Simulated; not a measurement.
# CrAl7P8, r2SCAN: a self-consistent calculation at fixed positions

Program: an electronic-structure code (development build), plane waves with its own PAW datasets. The cell is a crystal's, with a point defect. It was generated, and needn't be a real material.

## Input

Lengths are in Å, energies in eV and positions fractional. Keys for the starting density, mixing and convergence are left out.

```yaml
crystal:
  lattice:
    - [0.0, 5.44211646, 5.44211646]
    - [5.44211646, 0.0, 5.44211646]
    - [5.44211646, 5.44211646, 0.0]
  atoms:
    - { symbol: Cr, position: [0.0, 0.0, 0.0], spin: 1.0 }
    - { symbol: Al, position: [0.0, 0.0, 0.5] }
    - { symbol: Al, position: [0.0, 0.5, 0.0] }
    - { symbol: Al, position: [0.0, 0.5, 0.5] }
    - { symbol: Al, position: [0.5, 0.0, 0.0] }
    - { symbol: Al, position: [0.5, 0.0, 0.5] }
    - { symbol: Al, position: [0.5, 0.5, 0.0] }
    - { symbol: Al, position: [0.5, 0.5, 0.5] }
    - { symbol: P, position: [0.125, 0.125, 0.125] }
    - { symbol: P, position: [0.125, 0.125, 0.625] }
    - { symbol: P, position: [0.125, 0.625, 0.125] }
    - { symbol: P, position: [0.125, 0.625, 0.625] }
    - { symbol: P, position: [0.625, 0.125, 0.125] }
    - { symbol: P, position: [0.625, 0.125, 0.625] }
    - { symbol: P, position: [0.625, 0.625, 0.125] }
    - { symbol: P, position: [0.625, 0.625, 0.625] }
kpoints:
  mp_grid: { grid: [3, 3, 3], shift: [0.0, 0.0, 0.0] }
magnetization:
  spin_polarized: true
scf:
  occupations: { method: fermi_dirac }
hamiltonian:
  pseudopotentials: { kind: paw }
  xc: r2scan
basis:
  ecutwfc: 500
total_charge: 2
```

## Result

- Free energy: -13259.6423 eV per cell, -828.7276 eV per atom (its zero depends on the PAW datasets)
- Energy extrapolated to zero smearing: -13259.5571 eV per cell
- Valence electrons: 73
- k-points at the start of the run: 4
- Spin: collinear
- Total spin moment of the cell: about 1.8 μB

Electrons near each atom are the smooth valence density's integral over a sphere (radii in Å: Cr 1.40, Al 1.40, P 1.39). The spheres may overlap, only waves up to 11 Å⁻¹ are summed, and the values aren't ionic charges. The spin moments are the program's own, from other spheres that don't overlap.

| Atom | Electrons | Spin moment, μB |
|---|---|---|
| Cr 1 | 13.23 | 2.29 |
| Al 2 | 2.26 | 0.00 |
| Al 3 | 2.26 | 0.00 |
| Al 4 | 2.26 | 0.00 |
| Al 5 | 2.26 | 0.00 |
| Al 6 | 2.26 | 0.00 |
| Al 7 | 2.26 | 0.00 |
| Al 8 | 2.25 | 0.00 |
| P 9 | 4.70 | -0.11 |
| P 10 | 4.70 | -0.11 |
| P 11 | 4.70 | -0.11 |
| P 12 | 4.71 | -0.01 |
| P 13 | 4.70 | -0.11 |
| P 14 | 4.71 | -0.01 |
| P 15 | 4.71 | -0.01 |
| P 16 | 4.71 | -0.01 |

Long-wave Fourier components of the smooth valence density, as its integral over the cell times exp(-iG·r), in electrons:

| h k l | d, Å | Re | Im |
|---|---|---|---|
| 0 0 1 | 6.284 | 10.4 | 0.06 |
| 0 1 0 | 6.284 | 10.4 | 0.06 |
| 1 0 0 | 6.284 | 10.4 | 0.06 |
| 1 1 1 | 6.284 | 10.4 | -0.06 |
| 0 1 1 | 5.442 | 10.3 | 0.00 |
| 1 0 1 | 5.442 | 10.3 | 0.00 |
| 1 1 0 | 5.442 | 10.3 | 0.00 |
| 0 1 -1 | 3.848 | 9.59 | 0.00 |
| 1 0 -1 | 3.848 | 9.59 | 0.00 |
| 1 1 2 | 3.848 | 9.59 | 0.00 |
| 1 -1 0 | 3.848 | 9.59 | 0.00 |
| 1 2 1 | 3.848 | 9.59 | 0.00 |
| 2 1 1 | 3.848 | 9.59 | 0.00 |
| 1 1 -1 | 3.282 | 9.18 | -0.01 |

This state isn't known to be the ground state.
